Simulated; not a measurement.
# SbRu, PBEsol with spin-orbit coupling: a self-consistent calculation at fixed positions

Program: an electronic-structure code (development build), plane waves with its own PAW datasets. The cell is a known structure type with other elements put in, then strained and with its atoms displaced. It was generated, and needn't be a real material.

## Input

Lengths are in Å, energies in eV and positions fractional. Keys for the starting density, mixing and convergence are left out.

```yaml
crystal:
  lattice:
    - [3.466478, 0.015693, 0.018815]
    - [0.015693, 3.479624, -0.027482]
    - [0.018815, -0.027482, 3.409274]
  atoms:
    - { symbol: Sb, position: [0.501154, 0.476792, 0.48553] }
    - { symbol: Ru, position: [0.974026, 0.973555, 0.98413], spin: 2, spin_axis: [0.00552, -0.00806, 0.99995] }
kpoints:
  mp_grid: { grid: [5, 5, 5], shift: [0.5, 0.5, 0.5] }
magnetization:
  noncollinear: true
  spin_orbit: true
scf:
  occupations: { method: fermi_dirac, width: 0.0347 }
hamiltonian:
  pseudopotentials: { kind: paw_fr }
  xc: pbesol
basis:
  ecutwfc: 420
```

## Result

- Free energy: -12227.5948 eV per cell, -6113.7974 eV per atom (its zero depends on the PAW datasets)
- Energy extrapolated to zero smearing: -12227.5902 eV per cell
- Valence electrons: 31
- k-points at the start of the run: 125
- Spin: spinor wavefunctions
- Total spin moment of the cell: about (0.0, 0.0, 0.6) μB

Electrons near each atom are the smooth valence density's integral over a sphere (radii in Å: Sb 1.40, Ru 1.40). The spheres may overlap, only waves up to 11 Å⁻¹ are summed, and the values aren't ionic charges. The spin moments are the program's own, under a smooth weight round each atom that overlaps its neighbours', so an atom can show some of a neighbour's spin and they needn't add up to the total.

| Atom | Electrons | Spin moment (x, y, z), μB |
|---|---|---|
| Sb 1 | 13.02 | 0.00, 0.00, 0.00 |
| Ru 2 | 14.83 | 0.01, -0.01, 0.54 |

Long-wave Fourier components of the smooth valence density, as its integral over the cell times exp(-iG·r), in electrons:

| h k l | d, Å | Re | Im |
|---|---|---|---|
| 0 1 0 | 3.479 | 0.96 | 0.37 |
| 1 0 0 | 3.466 | 0.86 | 1.85 |
| 0 0 1 | 3.409 | 0.97 | 0.18 |
| 1 1 0 | 2.467 | 14.7 | 3.55 |
| 0 1 -1 | 2.455 | 15.1 | 0.92 |
| 1 -1 0 | 2.444 | 14.9 | -1.12 |
| 1 0 1 | 2.444 | 14.7 | 2.63 |
| 1 0 -1 | 2.417 | 14.8 | -0.21 |
| 0 1 1 | 2.416 | 14.3 | 3.69 |
| 1 -1 1 | 2.005 | -0.09 | 0.92 |
| 1 1 -1 | 2.002 | -0.23 | 1.04 |
| 1 1 1 | 1.995 | -0.46 | 1.06 |
| 1 -1 -1 | 1.969 | 0.02 | 0.81 |
| 0 2 0 | 1.740 | 8.89 | 2.86 |

This state isn't known to be the ground state.
